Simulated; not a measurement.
# Bi4Te4Cl4, a composed functional: a self-consistent calculation at fixed positions

Program: an electronic-structure code (development build), plane waves with its own PAW datasets. The cell is a known structure type with other elements put in, at an estimated volume. It was generated, and needn't be a real material.

## Input

Lengths are in Å, energies in eV and positions fractional. Keys for the starting density, mixing and convergence are left out.

```yaml
crystal:
  lattice:
    - [8.325491, 0.0, 0.0]
    - [0.0, 10.069485, 0.0]
    - [0.0, 0.0, 4.162746]
  atoms:
    - { symbol: Bi, position: [0.138, 0.135, 0.25] }
    - { symbol: Bi, position: [0.862, 0.865, 0.75] }
    - { symbol: Bi, position: [0.638, 0.365, 0.25] }
    - { symbol: Bi, position: [0.362, 0.635, 0.75] }
    - { symbol: Te, position: [0.8, 0.04, 0.25] }
    - { symbol: Te, position: [0.2, 0.96, 0.75] }
    - { symbol: Te, position: [0.3, 0.46, 0.25] }
    - { symbol: Te, position: [0.7, 0.54, 0.75] }
    - { symbol: Cl, position: [0.48, 0.82, 0.25] }
    - { symbol: Cl, position: [0.52, 0.18, 0.75] }
    - { symbol: Cl, position: [0.98, 0.68, 0.25] }
    - { symbol: Cl, position: [0.02, 0.32, 0.75] }
kpoints:
  mp_grid: { grid: [2, 2, 4], shift: [0.0, 0.0, 0.5] }
magnetization:
  spin_polarized: false
scf:
  occupations: { method: fermi_dirac, width: 0.0957 }
  lower_state_search: "off"
hamiltonian:
  pseudopotentials: { kind: paw }
  xc: { exchange: { slater: 0.24, rpbe: 0.76 }, correlation: pbesol }
basis:
  ecutwfc: 420
```

## Result

- Free energy: -81383.6733 eV per cell, -6781.9728 eV per atom (its zero depends on the PAW datasets)
- Energy extrapolated to zero smearing: -81383.6681 eV per cell
- Valence electrons: 152
- k-points at the start of the run: 8
- Spin: not polarised

Electrons near each atom are the smooth valence density's integral over a sphere (radii in Å: Bi 1.40, Te 1.40, Cl 1.28). The spheres may overlap, only waves up to 11 Å⁻¹ are summed, and the values aren't ionic charges.

| Atom | Electrons |
|---|---|
| Bi 1 | 12.79 |
| Bi 2 | 12.79 |
| Bi 3 | 12.79 |
| Bi 4 | 12.79 |
| Te 5 | 14.20 |
| Te 6 | 14.20 |
| Te 7 | 14.20 |
| Te 8 | 14.20 |
| Cl 9 | 6.17 |
| Cl 10 | 6.17 |
| Cl 11 | 6.17 |
| Cl 12 | 6.17 |

Long-wave Fourier components of the smooth valence density, as the integral over the cell of the density times exp(-iG·r), in electrons:

| h k l | d, Å | Re | Im |
|---|---|---|---|
| 1 1 0 | 6.416 | 28.0 | 0.00 |
| 1 -1 0 | 6.416 | 28.0 | 0.00 |
| 0 2 0 | 5.035 | 25.2 | 0.00 |
| 1 2 0 | 4.308 | -7.80 | 0.00 |
| 1 -2 0 | 4.308 | 7.80 | 0.00 |
| 2 0 0 | 4.163 | -25.5 | 0.00 |
| 0 1 1 | 3.847 | -23.6 | 0.00 |
| 0 1 -1 | 3.847 | 23.6 | 0.00 |
| 2 1 0 | 3.847 | -26.6 | 0.00 |
| 2 -1 0 | 3.847 | 26.6 | 0.00 |
| 1 1 1 | 3.492 | 19.9 | 0.00 |
| 1 1 -1 | 3.492 | -19.9 | 0.00 |
| 1 -1 1 | 3.492 | 19.9 | 0.00 |
| 1 -1 -1 | 3.492 | -19.9 | 0.00 |

This state isn't known to be the ground state.
